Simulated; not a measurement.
# Ir4Y2Si4, r2SCAN: a self-consistent calculation at fixed positions

Program: an electronic-structure code (development build), plane waves with its own PAW datasets. The cell is strained, with displaced atoms. It was generated, and needn't be a real material.

## Input

Lengths are in Å, energies in eV and positions fractional. Keys for the starting density, mixing and convergence are left out.

```yaml
crystal:
  lattice:
    - [4.039395, -0.001905, 0.021583]
    - [-0.001905, 4.078655, -0.007626]
    - [0.05152, -0.018204, 9.766442]
  atoms:
    - { symbol: Ir, position: [0.73412, 0.230547, 0.012981] }
    - { symbol: Ir, position: [0.233153, 0.744404, 0.999759] }
    - { symbol: Ir, position: [0.269341, 0.2742, 0.632997] }
    - { symbol: Ir, position: [0.783266, 0.782741, 0.362938] }
    - { symbol: "Y", position: [0.191409, 0.257988, 0.25907] }
    - { symbol: "Y", position: [0.740061, 0.757678, 0.744546] }
    - { symbol: Si, position: [0.7415, 0.213368, 0.505862] }
    - { symbol: Si, position: [0.263099, 0.746434, 0.491675] }
    - { symbol: Si, position: [0.198123, 0.244299, 0.88725] }
    - { symbol: Si, position: [0.794283, 0.755249, 0.14657] }
kpoints:
  mp_grid: { grid: [5, 5, 2], shift: [0.5, 0.0, 0.0] }
magnetization:
  spin_polarized: false
scf:
  occupations: { method: fermi_dirac }
  lower_state_search: "off"
hamiltonian:
  pseudopotentials: { kind: paw }
  xc: r2scan
basis:
  ecutwfc: 500
```

## Result

- Free energy: -58080.0033 eV per cell, -5808.0003 eV per atom (its zero depends on the PAW datasets)
- Energy extrapolated to zero smearing: -58079.9380 eV per cell
- Valence electrons: 106
- k-points at the start of the run: 26
- Spin: not polarised

Electrons near each atom are the smooth valence density's integral over a sphere (radii in Å: Ir 1.40, Y 1.40, Si 1.40). The spheres may overlap, only waves up to 11 Å⁻¹ are summed, and the values aren't ionic charges.

| Atom | Electrons |
|---|---|
| Ir 1 | 16.38 |
| Ir 2 | 16.40 |
| Ir 3 | 16.45 |
| Ir 4 | 16.77 |
| Y 5 | 9.02 |
| Y 6 | 8.87 |
| Si 7 | 4.08 |
| Si 8 | 3.95 |
| Si 9 | 4.35 |
| Si 10 | 4.59 |

Long-wave Fourier components of the smooth valence density, as its integral over the cell times exp(-iG·r), in electrons:

| h k l | d, Å | Re | Im |
|---|---|---|---|
| 0 0 1 | 9.766 | 7.69 | -2.14 |
| 0 0 2 | 4.883 | 12.6 | -1.79 |
| 0 1 0 | 4.079 | 2.33 | 0.00 |
| 1 0 0 | 4.039 | 4.25 | 0.30 |
| 0 1 -1 | 3.769 | -6.10 | 2.99 |
| 0 1 1 | 3.759 | 6.86 | -2.44 |
| 1 0 1 | 3.747 | 8.81 | -5.54 |
| 1 0 -1 | 3.719 | -8.12 | 5.90 |
| 0 0 3 | 3.255 | 36.2 | -1.22 |
| 0 1 -2 | 3.136 | 20.0 | -4.30 |
| 1 0 2 | 3.129 | -17.2 | 2.43 |
| 0 1 2 | 3.125 | -18.0 | 2.63 |
| 1 0 -2 | 3.096 | 13.2 | -5.40 |
| 1 -1 0 | 2.871 | 9.42 | 2.72 |

This state isn't known to be the ground state.
